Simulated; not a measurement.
# NaO2Ir, a composed functional: a self-consistent calculation at fixed positions

Program: an electronic-structure code (development build), plane waves with its own PAW datasets. The cell is a known structure type with other elements put in, then strained and with its atoms displaced. It was generated, and needn't be a real material.

## Input

Lengths are in Å, energies in eV and positions fractional. Keys for the starting density, mixing and convergence are left out.

```yaml
crystal:
  lattice:
    - [3.172524, 0.000835, 0.03239]
    - [-1.585539, 2.735588, -0.047088]
    - [0.053648, -1.883615, 5.284868]
  atoms:
    - { symbol: Na, position: [0.992496, 0.005962, 0.001431] }
    - { symbol: O, position: [0.238516, 0.467015, 0.705599] }
    - { symbol: O, position: [0.770626, 0.526134, 0.287879] }
    - { symbol: Ir, position: [0.518644, 0.993458, 0.498711], spin: 1.0 }
kpoints:
  mp_grid: { grid: [4, 4, 2], shift: [0, 0, 0] }
magnetization:
  spin_polarized: true
scf:
  occupations: { method: gaussian, width: 0.0293 }
hamiltonian:
  pseudopotentials: { kind: paw }
  xc:
    exchange: pbe
    correlation: pbe
    exx: { coeff: 0.209, omega: 0.1 }
basis:
  ecutwfc: 420
```

## Result

The hybrid ran on the mesh above. Its free energy and density were then corrected to a 7×7×4 mesh, by adding the change that a PBE run showed between the two meshes.

- Free energy: -14556.6432 eV per cell, -3639.1608 eV per atom (its zero depends on the PAW datasets)
- Valence electrons: 38
- k-points at the start of the run: 20
- Spin: collinear, with every site's spin moment under 0.01 μB

Electrons near each atom are the smooth valence density's integral over a sphere (radii in Å: Na 1.40, O 0.95, Ir 1.40). The spheres may overlap, only waves up to 11 Å⁻¹ are summed, and the values aren't ionic charges.

| Atom | Electrons |
|---|---|
| Na 1 | 8.46 |
| O 2 | 5.69 |
| O 3 | 5.69 |
| Ir 4 | 16.04 |

Long-wave Fourier components of the smooth valence density, as its integral over the cell times exp(-iG·r), in electrons:

| h k l | d, Å | Re | Im |
|---|---|---|---|
| 0 0 1 | 5.262 | -8.87 | -0.25 |
| 1 0 0 | 2.708 | -1.66 | 1.32 |
| 0 1 -1 | 2.706 | -1.93 | -0.48 |
| 1 -1 0 | 2.689 | -1.73 | 1.89 |
| 0 0 2 | 2.631 | 7.74 | -0.27 |
| 1 -1 1 | 2.615 | 6.78 | -0.57 |
| 1 0 -1 | 2.588 | 6.73 | -0.32 |
| 0 1 0 | 2.567 | 6.77 | -0.06 |
| 0 1 -2 | 2.272 | 19.5 | -0.07 |
| 1 0 1 | 2.260 | 19.3 | -0.60 |
| 1 -1 -1 | 2.222 | 18.9 | -1.05 |
| 1 -1 2 | 2.101 | 1.89 | 1.24 |
| 1 0 -2 | 2.065 | 1.84 | 1.00 |
| 0 1 1 | 2.045 | 2.00 | -0.44 |

This state isn't known to be the ground state.
